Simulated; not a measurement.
# Cu4O8H8, PBE +U: a self-consistent calculation at fixed positions

Program: an electronic-structure code (development build), plane waves with its own PAW datasets. The cell is a known structure type with other elements put in, at an estimated volume. It was generated, and needn't be a real material.

## Input

Lengths are in Å, energies in eV and positions fractional. Keys for the starting density, mixing and convergence are left out.

```yaml
crystal:
  lattice:
    - [4.36543339, -5.23034349, 0.0]
    - [1.45514446, 5.23034349, 0.0]
    - [0.0, 0.0, -5.19074436]
  atoms:
    - { symbol: Cu, position: [0.409, 0.773, 0.75], spin: 1.0 }
    - { symbol: Cu, position: [0.909, 0.273, 0.75], spin: -1.0 }
    - { symbol: Cu, position: [0.091, 0.727, 0.25], spin: 1.0 }
    - { symbol: Cu, position: [0.591, 0.227, 0.25], spin: -1.0 }
    - { symbol: O, position: [0.22085, 0.33745, 0.7466] }
    - { symbol: O, position: [0.72085, 0.83745, 0.7466] }
    - { symbol: O, position: [0.27915, 0.16255, 0.2466] }
    - { symbol: O, position: [0.77915, 0.66255, 0.2466] }
    - { symbol: O, position: [0.1003, 0.6991, 0.8033] }
    - { symbol: O, position: [0.6003, 0.1991, 0.8033] }
    - { symbol: O, position: [0.3997, 0.8009, 0.3033] }
    - { symbol: O, position: [0.8997, 0.3009, 0.3033] }
    - { symbol: H, position: [0.2471, 0.2587, 0.5882] }
    - { symbol: H, position: [0.7471, 0.7587, 0.5882] }
    - { symbol: H, position: [0.2529, 0.2413, 0.0882] }
    - { symbol: H, position: [0.7529, 0.7413, 0.0882] }
    - { symbol: H, position: [0.04995, 0.85015, 0.8086] }
    - { symbol: H, position: [0.54995, 0.35015, 0.8086] }
    - { symbol: H, position: [0.45005, 0.64985, 0.3086] }
    - { symbol: H, position: [0.95005, 0.14985, 0.3086] }
kpoints:
  mp_grid: { grid: [3, 4, 4], shift: [0.0, 0.0, 0.0] }
magnetization:
  spin_polarized: true
scf:
  occupations: { method: tetrahedron }
hamiltonian:
  pseudopotentials: { kind: paw }
  xc: pbe
  hubbard:
    projectors: all-electron-ortho-atomic
    sites: [{ species: Cu, l: d, u_eff: 1.13 }]
basis:
  ecutwfc: 420
```

## Result

- Free energy: -31160.6369 eV per cell, -1558.0318 eV per atom (its zero depends on the PAW datasets)
- Valence electrons: 132
- k-points at the start of the run: 21
- Spin: collinear
- Total spin moment of the cell: about 0.0 μB

Electrons near each atom are the smooth valence density's integral over a sphere (radii in Å: Cu 1.40, O 0.95, H 0.66). The spheres may overlap, only waves up to 11 Å⁻¹ are summed, and the values aren't ionic charges. The spin moments are the program's own, from other spheres that don't overlap.

| Atom | Electrons | Spin moment, μB |
|---|---|---|
| Cu 1 | 19.09 | 0.62 |
| Cu 2 | 19.09 | -0.62 |
| Cu 3 | 19.09 | 0.62 |
| Cu 4 | 19.09 | -0.62 |
| O 5 | 5.85 | 0.00 |
| O 6 | 5.85 | 0.00 |
| O 7 | 5.85 | 0.00 |
| O 8 | 5.85 | 0.00 |
| O 9 | 5.79 | 0.00 |
| O 10 | 5.79 | 0.00 |
| O 11 | 5.79 | 0.00 |
| O 12 | 5.79 | 0.00 |
| H 13 | 1.01 | 0.00 |
| H 14 | 1.01 | 0.00 |
| H 15 | 1.01 | 0.00 |
| H 16 | 1.01 | 0.00 |
| H 17 | 0.85 | 0.00 |
| H 18 | 0.85 | 0.00 |
| H 19 | 0.85 | 0.00 |
| H 20 | 0.85 | 0.00 |

Long-wave Fourier components of the smooth valence density, as its integral over the cell times exp(-iG·r), in electrons:

| h k l | d, Å | Re | Im |
|---|---|---|---|
| 1 -1 0 | 5.230 | -42.5 | 0.00 |
| 1 -1 1 | 3.684 | -47.4 | -5.16 |
| 1 -1 -1 | 3.684 | 47.4 | -5.16 |
| 2 0 0 | 2.804 | 12.0 | 0.00 |
| 1 1 0 | 2.804 | 12.0 | 0.00 |
| 2 -2 0 | 2.615 | -0.15 | 0.00 |
| 0 0 2 | 2.595 | -82.9 | 8.78 |
| 2 0 1 | 2.467 | -27.5 | -4.91 |
| 2 0 -1 | 2.467 | 27.5 | -4.91 |
| 1 1 1 | 2.467 | 27.5 | 4.91 |
| 1 1 -1 | 2.467 | -27.5 | 4.91 |
| 2 -2 1 | 2.336 | 23.2 | 3.69 |
| 2 -2 -1 | 2.336 | -23.2 | 3.69 |
| 1 -1 2 | 2.325 | 31.7 | -8.72 |

This state isn't known to be the ground state.
